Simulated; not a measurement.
# CrC31, r2SCAN: a self-consistent calculation at fixed positions

Program: an electronic-structure code (development build), plane waves with its own PAW datasets. The cell is a crystal's, with a point defect. It was generated, and needn't be a real material.

## Input

Lengths are in Å, energies in eV and positions fractional. Keys for the starting density, mixing and convergence are left out.

```yaml
crystal:
  lattice:
    - [-3.5619346, 3.5619346, 3.5619346]
    - [3.5619346, -3.5619346, 3.5619346]
    - [3.5619346, 3.5619346, -3.5619346]
  atoms:
    - { symbol: Cr, position: [0.0, 0.0, 0.0], spin: 4.0 }
    - { symbol: C, position: [0.0, 0.25, 0.75] }
    - { symbol: C, position: [0.0, 0.5, 0.5] }
    - { symbol: C, position: [0.0, 0.75, 0.25] }
    - { symbol: C, position: [0.25, 0.0, 0.75] }
    - { symbol: C, position: [0.25, 0.25, 0.5] }
    - { symbol: C, position: [0.25, 0.5, 0.25] }
    - { symbol: C, position: [0.25, 0.75, 0.0] }
    - { symbol: C, position: [0.5, 0.0, 0.5] }
    - { symbol: C, position: [0.5, 0.25, 0.25] }
    - { symbol: C, position: [0.5, 0.5, 0.0] }
    - { symbol: C, position: [0.5, 0.75, 0.75] }
    - { symbol: C, position: [0.75, 0.0, 0.25] }
    - { symbol: C, position: [0.75, 0.25, 0.0] }
    - { symbol: C, position: [0.75, 0.5, 0.75] }
    - { symbol: C, position: [0.75, 0.75, 0.5] }
    - { symbol: C, position: [0.271393143, 0.271393143, 0.271393143] }
    - { symbol: C, position: [0.25, 0.5, 0.0] }
    - { symbol: C, position: [0.25, 0.75, 0.75] }
    - { symbol: C, position: [0.25, 0.0, 0.5] }
    - { symbol: C, position: [0.5, 0.25, 0.0] }
    - { symbol: C, position: [0.5, 0.5, 0.75] }
    - { symbol: C, position: [0.5, 0.75, 0.5] }
    - { symbol: C, position: [0.5, 0.0, 0.25] }
    - { symbol: C, position: [0.75, 0.25, 0.75] }
    - { symbol: C, position: [0.75, 0.5, 0.5] }
    - { symbol: C, position: [0.75, 0.75, 0.25] }
    - { symbol: C, position: [0.728606857, 0.0, 0.0] }
    - { symbol: C, position: [0.0, 0.25, 0.5] }
    - { symbol: C, position: [0.0, 0.5, 0.25] }
    - { symbol: C, position: [0.0, 0.728606857, 0.0] }
    - { symbol: C, position: [0.0, 0.0, 0.728606857] }
kpoints:
  mp_grid: { grid: [4, 4, 4], shift: [0.0, 0.0, 0.0] }
magnetization:
  spin_polarized: true
scf:
  occupations: { method: gaussian, width: 0.0809 }
hamiltonian:
  pseudopotentials: { kind: paw }
  xc: r2scan
basis:
  ecutwfc: 500
total_charge: -2
```

## Result

- Free energy: -11137.1503 eV per cell, -348.0359 eV per atom (its zero depends on the PAW datasets)
- Energy extrapolated to zero smearing: -11137.1503 eV per cell
- Valence electrons: 140
- k-points at the start of the run: 8
- Spin: collinear, with every site's spin moment under 0.01 μB

Electrons near each atom are the smooth valence density's integral over a sphere (radii in Å: Cr 1.40, C 1.06). The spheres may overlap, only waves up to 11 Å⁻¹ are summed, and the values aren't ionic charges.

| Atom | Electrons |
|---|---|
| Cr 1 | 16.96 |
| C 2 | 4.83 |
| C 3 | 4.78 |
| C 4 | 4.83 |
| C 5 | 4.83 |
| C 6 | 4.83 |
| C 7 | 4.83 |
| C 8 | 4.83 |
| C 9 | 4.78 |
| C 10 | 4.83 |
| C 11 | 4.78 |
| C 12 | 4.83 |
| C 13 | 4.83 |
| C 14 | 4.83 |
| C 15 | 4.83 |
| C 16 | 4.83 |
| C 17 | 5.12 |
| C 18 | 4.78 |
| C 19 | 4.78 |
| C 20 | 4.78 |
| C 21 | 4.78 |
| C 22 | 4.78 |
| C 23 | 4.78 |
| C 24 | 4.78 |
| C 25 | 4.78 |
| C 26 | 4.78 |
| C 27 | 4.78 |
| C 28 | 5.12 |
| C 29 | 4.78 |
| C 30 | 4.78 |
| C 31 | 5.12 |
| C 32 | 5.12 |

Long-wave Fourier components of the smooth valence density, as its integral over the cell times exp(-iG·r), in electrons:

| h k l | d, Å | Re | Im |
|---|---|---|---|
| 1 0 -1 | 5.037 | 8.21 | 0.00 |
| 1 -1 0 | 5.037 | 8.21 | 0.00 |
| 0 0 1 | 5.037 | 8.21 | 0.00 |
| 0 1 0 | 5.037 | 8.21 | 0.00 |
| 0 1 -1 | 5.037 | 8.21 | 0.00 |
| 1 0 0 | 5.037 | 8.21 | 0.00 |
| 1 -1 -1 | 3.562 | 6.65 | 0.00 |
| 1 1 -1 | 3.562 | 6.65 | 0.00 |
| 1 -1 1 | 3.562 | 6.65 | 0.00 |
| 1 0 -2 | 2.908 | 6.81 | 0.80 |
| 1 1 -2 | 2.908 | 6.81 | 0.80 |
| 1 -2 0 | 2.908 | 6.81 | 0.80 |
| 1 -2 1 | 2.908 | 6.81 | 0.80 |
| 2 0 -1 | 2.908 | 6.81 | -0.80 |

This state isn't known to be the ground state.
